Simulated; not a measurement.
# O4CaGeLi2, PBE: a self-consistent calculation at fixed positions

Program: an electronic-structure code (development build), plane waves with its own PAW datasets. The cell is strained, with displaced atoms. It was generated, and needn't be a real material.

## Input

Lengths are in Å, energies in eV and positions fractional. Keys for the starting density, mixing and convergence are left out.

```yaml
crystal:
  lattice:
    - [-2.538165, 2.537862, 3.255878]
    - [2.537908, -2.538001, 3.255787]
    - [2.537899, 2.537735, -3.255987]
  atoms:
    - { symbol: O, position: [0.367113, 0.355634, 0.407423] }
    - { symbol: O, position: [0.641285, 0.021762, 0.977775] }
    - { symbol: O, position: [0.951401, 0.951878, 0.633513] }
    - { symbol: O, position: [0.083183, 0.642209, 0.983776] }
    - { symbol: Ca, position: [0.499351, 0.529819, 0.037563] }
    - { symbol: Ge, position: [0.998968, 0.004829, 0.003115] }
    - { symbol: Li, position: [0.728477, 0.248063, 0.528423] }
    - { symbol: Li, position: [0.240512, 0.768317, 0.505669] }
kpoints:
  mp_grid: { grid: [5, 5, 5], shift: [0.5, 0.5, 0.5] }
magnetization:
  spin_polarized: false
scf:
  occupations: { method: fermi_dirac }
  lower_state_search: "off"
hamiltonian:
  pseudopotentials: { kind: paw }
  xc: pbe
basis:
  ecutwfc: 420
```

## Result

- Free energy: -8797.7621 eV per cell, -1099.7203 eV per atom (its zero depends on the PAW datasets)
- Energy extrapolated to zero smearing: -8797.7621 eV per cell
- Valence electrons: 54
- k-points at the start of the run: 63
- Spin: not polarised

Electrons near each atom are the smooth valence density's integral over a sphere (radii in Å: O 0.95, Ca 1.40, Ge 1.40, Li 1.40). The spheres may overlap, only waves up to 11 Å⁻¹ are summed, and the values aren't ionic charges.

| Atom | Electrons |
|---|---|
| O 1 | 5.77 |
| O 2 | 5.81 |
| O 3 | 5.95 |
| O 4 | 5.78 |
| Ca 5 | 8.68 |
| Ge 6 | 15.78 |
| Li 7 | 3.99 |
| Li 8 | 3.81 |

Long-wave Fourier components of the smooth valence density, as the integral over the cell of the density times exp(-iG·r), in electrons:

| h k l | d, Å | Re | Im |
|---|---|---|---|
| 1 0 -1 | 4.003 | 9.05 | -3.34 |
| 0 1 -1 | 4.003 | 8.36 | -0.59 |
| 0 1 0 | 4.003 | 8.00 | 1.75 |
| 1 0 0 | 4.003 | 6.47 | -0.85 |
| 1 -1 0 | 3.589 | 14.3 | 2.28 |
| 0 0 1 | 3.589 | 15.0 | 0.93 |
| 1 1 -1 | 3.256 | 7.39 | -0.29 |
| 1 -1 -1 | 2.538 | 4.10 | 4.86 |
| 1 -1 1 | 2.538 | 3.80 | 1.59 |
| 2 0 -1 | 2.412 | 14.1 | -12.0 |
| 1 1 -2 | 2.412 | 15.8 | 14.8 |
| 0 2 -1 | 2.412 | 16.8 | -13.6 |
| 1 1 0 | 2.411 | 16.2 | 12.2 |
| 2 -1 -1 | 2.144 | 1.77 | -6.19 |

This state isn't known to be the ground state.
